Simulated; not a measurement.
# Lu4Si4Mn4, r2SCAN: a self-consistent calculation at fixed positions

Program: an electronic-structure code (development build), plane waves with its own PAW datasets. The cell is strained, with displaced atoms. It was generated, and needn't be a real material.

## Input

Lengths are in Å, energies in eV and positions fractional. Keys for the starting density, mixing and convergence are left out.

```yaml
crystal:
  lattice:
    - [6.781372, -0.01704, -0.003128]
    - [-0.009899, 3.909026, 0.015128]
    - [-0.003595, 0.029932, 7.781968]
  atoms:
    - { symbol: Lu, position: [0.022248, 0.255565, 0.678082] }
    - { symbol: Lu, position: [0.48236, 0.746828, 0.181386] }
    - { symbol: Lu, position: [0.513515, 0.249302, 0.817615] }
    - { symbol: Lu, position: [0.969728, 0.755219, 0.319132] }
    - { symbol: Si, position: [0.273476, 0.259285, 0.375705] }
    - { symbol: Si, position: [0.226721, 0.756672, 0.88025] }
    - { symbol: Si, position: [0.770845, 0.263509, 0.130382] }
    - { symbol: Si, position: [0.724424, 0.751665, 0.624507] }
    - { symbol: Mn, position: [0.139113, 0.24294, 0.055661] }
    - { symbol: Mn, position: [0.359537, 0.737096, 0.568104] }
    - { symbol: Mn, position: [0.638522, 0.264284, 0.447431] }
    - { symbol: Mn, position: [0.860198, 0.757431, 0.939425] }
kpoints:
  mp_grid: { grid: [3, 5, 3], shift: [0.5, 0.0, 0.0] }
magnetization:
  spin_polarized: false
scf:
  occupations: { method: fermi_dirac }
  lower_state_search: "off"
hamiltonian:
  pseudopotentials: { kind: paw }
  xc: r2scan
basis:
  ecutwfc: 500
```

## Result

- Free energy: -77150.2432 eV per cell, -6429.1869 eV per atom (its zero depends on the PAW datasets)
- Energy extrapolated to zero smearing: -77149.9935 eV per cell
- Valence electrons: 176
- k-points at the start of the run: 23
- Spin: not polarised

Electrons near each atom are the smooth valence density's integral over a sphere (radii in Å: Lu 1.40, Si 1.40, Mn 1.40). The spheres may overlap, only waves up to 11 Å⁻¹ are summed, and the values aren't ionic charges.

| Atom | Electrons |
|---|---|
| Lu 1 | 22.97 |
| Lu 2 | 22.98 |
| Lu 3 | 22.99 |
| Lu 4 | 22.97 |
| Si 5 | 3.55 |
| Si 6 | 3.65 |
| Si 7 | 3.60 |
| Si 8 | 3.63 |
| Mn 9 | 14.57 |
| Mn 10 | 14.56 |
| Mn 11 | 14.60 |
| Mn 12 | 14.53 |

Long-wave Fourier components of the smooth valence density, as the integral over the cell of the density times exp(-iG·r), in electrons:

| h k l | d, Å | Re | Im |
|---|---|---|---|
| 0 0 1 | 7.782 | -0.49 | 1.43 |
| 1 0 0 | 6.781 | -0.51 | 0.48 |
| 1 0 -1 | 5.115 | -6.54 | -0.51 |
| 1 0 1 | 5.110 | -0.82 | -1.73 |
| 0 1 0 | 3.909 | -1.51 | 0.01 |
| 0 0 2 | 3.891 | -15.3 | -1.75 |
| 0 1 1 | 3.504 | 49.3 | 0.23 |
| 0 1 -1 | 3.482 | -43.8 | 1.27 |
| 1 -1 0 | 3.394 | 4.62 | 0.14 |
| 2 0 0 | 3.391 | 56.9 | 2.54 |
| 1 1 0 | 3.379 | -0.35 | 0.08 |
| 1 0 -2 | 3.376 | 26.1 | -0.70 |
| 1 0 2 | 3.373 | -23.3 | 1.07 |
| 1 -1 -1 | 3.119 | 23.3 | 2.28 |

This state isn't known to be the ground state. Spin polarisation was switched off, and a magnetic state may lie much lower.
